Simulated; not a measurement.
# Ba4As2, PBE: a self-consistent calculation at fixed positions

Program: an electronic-structure code (development build), plane waves with its own PAW datasets. The cell is strained, with displaced atoms. It was generated, and needn't be a real material.

## Input

Lengths are in Å, energies in eV and positions fractional. Keys for the starting density, mixing and convergence are left out.

```yaml
crystal:
  lattice:
    - [0.071163, 5.278835, 0.039739]
    - [5.15353, 0.071163, 0.210113]
    - [2.256834, 2.607761, -8.434189]
  atoms:
    - { symbol: Ba, position: [0.499537, 0.022435, 0.003884] }
    - { symbol: Ba, position: [0.010556, 0.479066, 0.003927] }
    - { symbol: Ba, position: [0.324202, 0.337727, 0.35299] }
    - { symbol: Ba, position: [0.678377, 0.645587, 0.672329] }
    - { symbol: As, position: [0.128271, 0.143699, 0.726967] }
    - { symbol: As, position: [0.869249, 0.887127, 0.278237] }
kpoints:
  mp_grid: { grid: [4, 4, 2], shift: [0.5, 0.5, 0.5] }
magnetization:
  spin_polarized: false
scf:
  occupations: { method: fermi_dirac }
  lower_state_search: "off"
hamiltonian:
  pseudopotentials: { kind: paw }
  xc: pbe
basis:
  ecutwfc: 420
```

## Result

- Free energy: -33515.0509 eV per cell, -5585.8418 eV per atom (its zero depends on the PAW datasets)
- Energy extrapolated to zero smearing: -33514.9974 eV per cell
- Valence electrons: 70
- k-points at the start of the run: 16
- Spin: not polarised

Electrons near each atom are the smooth valence density's integral over a sphere (radii in Å: Ba 1.40, As 1.40). The spheres may overlap, only waves up to 11 Å⁻¹ are summed, and the values aren't ionic charges.

| Atom | Electrons |
|---|---|
| Ba 1 | 7.43 |
| Ba 2 | 7.43 |
| Ba 3 | 7.35 |
| Ba 4 | 7.35 |
| As 5 | 13.97 |
| As 6 | 13.93 |

Long-wave Fourier components of the smooth valence density, as its integral over the cell times exp(-iG·r), in electrons:

| h k l | d, Å | Re | Im |
|---|---|---|---|
| 0 0 1 | 8.537 | 3.41 | 0.36 |
| 1 0 0 | 5.061 | 12.1 | -0.27 |
| 0 1 0 | 5.036 | 10.6 | -3.90 |
| 1 0 1 | 5.022 | 9.06 | 0.01 |
| 0 1 1 | 4.813 | 10.3 | -3.30 |
| 0 0 2 | 4.269 | -16.6 | 0.95 |
| 0 1 -1 | 3.980 | -9.53 | 1.52 |
| 1 0 -1 | 3.896 | -9.72 | -0.12 |
| 1 0 2 | 3.843 | -11.1 | -1.46 |
| 1 1 1 | 3.731 | 23.0 | -2.21 |
| 0 1 2 | 3.668 | -11.1 | 0.39 |
| 1 -1 0 | 3.634 | 22.8 | 2.09 |
| 1 1 0 | 3.509 | -14.0 | 0.19 |
| 1 -1 1 | 3.404 | -14.9 | 0.61 |

This state isn't known to be the ground state.
